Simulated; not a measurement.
# Pt3Sc, PBE: a self-consistent calculation at fixed positions

Program: an electronic-structure code (development build), plane waves with its own PAW datasets. The cell is a known structure type with other elements put in, at an estimated volume. It was generated, and needn't be a real material.

## Input

Lengths are in Å, energies in eV and positions fractional. Keys for the starting density, mixing and convergence are left out.

```yaml
crystal:
  lattice:
    - [4.015921, 0.0, 0.0]
    - [0.0, 4.015921, 0.0]
    - [0.0, 0.0, 4.015921]
  atoms:
    - { symbol: Pt, position: [0.0, 0.5, 0.5] }
    - { symbol: Pt, position: [0.5, 0.0, 0.5] }
    - { symbol: Pt, position: [0.5, 0.5, 0.0] }
    - { symbol: Sc, position: [0.0, 0.0, 0.0] }
kpoints:
  mp_grid: { grid: [5, 5, 5], shift: [0.0, 0.0, 0.0] }
magnetization:
  spin_polarized: false
scf:
  occupations: { method: fermi_dirac }
  lower_state_search: "off"
hamiltonian:
  pseudopotentials: { kind: paw }
  xc: pbe
basis:
  ecutwfc: 420
```

## Result

- Free energy: -39709.0905 eV per cell, -9927.2726 eV per atom (its zero depends on the PAW datasets)
- Energy extrapolated to zero smearing: -39709.0528 eV per cell
- Valence electrons: 65
- k-points at the start of the run: 10
- Spin: not polarised

Electrons near each atom are the smooth valence density's integral over a sphere (radii in Å: Pt 1.40, Sc 1.40). The spheres may overlap, only waves up to 11 Å⁻¹ are summed, and the values aren't ionic charges.

| Atom | Electrons |
|---|---|
| Pt 1 | 17.04 |
| Pt 2 | 17.04 |
| Pt 3 | 17.04 |
| Sc 4 | 9.76 |

Long-wave Fourier components of the smooth valence density, as its integral over the cell times exp(-iG·r), in electrons:

| h k l | d, Å | Re | Im |
|---|---|---|---|
| 0 0 1 | 4.016 | -5.63 | 0.00 |
| 0 1 0 | 4.016 | -5.63 | 0.00 |
| 1 0 0 | 4.016 | -5.63 | 0.00 |
| 0 1 1 | 2.840 | -4.29 | 0.00 |
| 0 1 -1 | 2.840 | -4.29 | 0.00 |
| 1 0 1 | 2.840 | -4.29 | 0.00 |
| 1 0 -1 | 2.840 | -4.29 | 0.00 |
| 1 1 0 | 2.840 | -4.29 | 0.00 |
| 1 -1 0 | 2.840 | -4.29 | 0.00 |
| 1 1 1 | 2.319 | 28.9 | 0.00 |
| 1 1 -1 | 2.319 | 28.9 | 0.00 |
| 1 -1 1 | 2.319 | 28.9 | 0.00 |
| 1 -1 -1 | 2.319 | 28.9 | 0.00 |
| 0 0 2 | 2.008 | 23.3 | 0.00 |

This state isn't known to be the ground state.
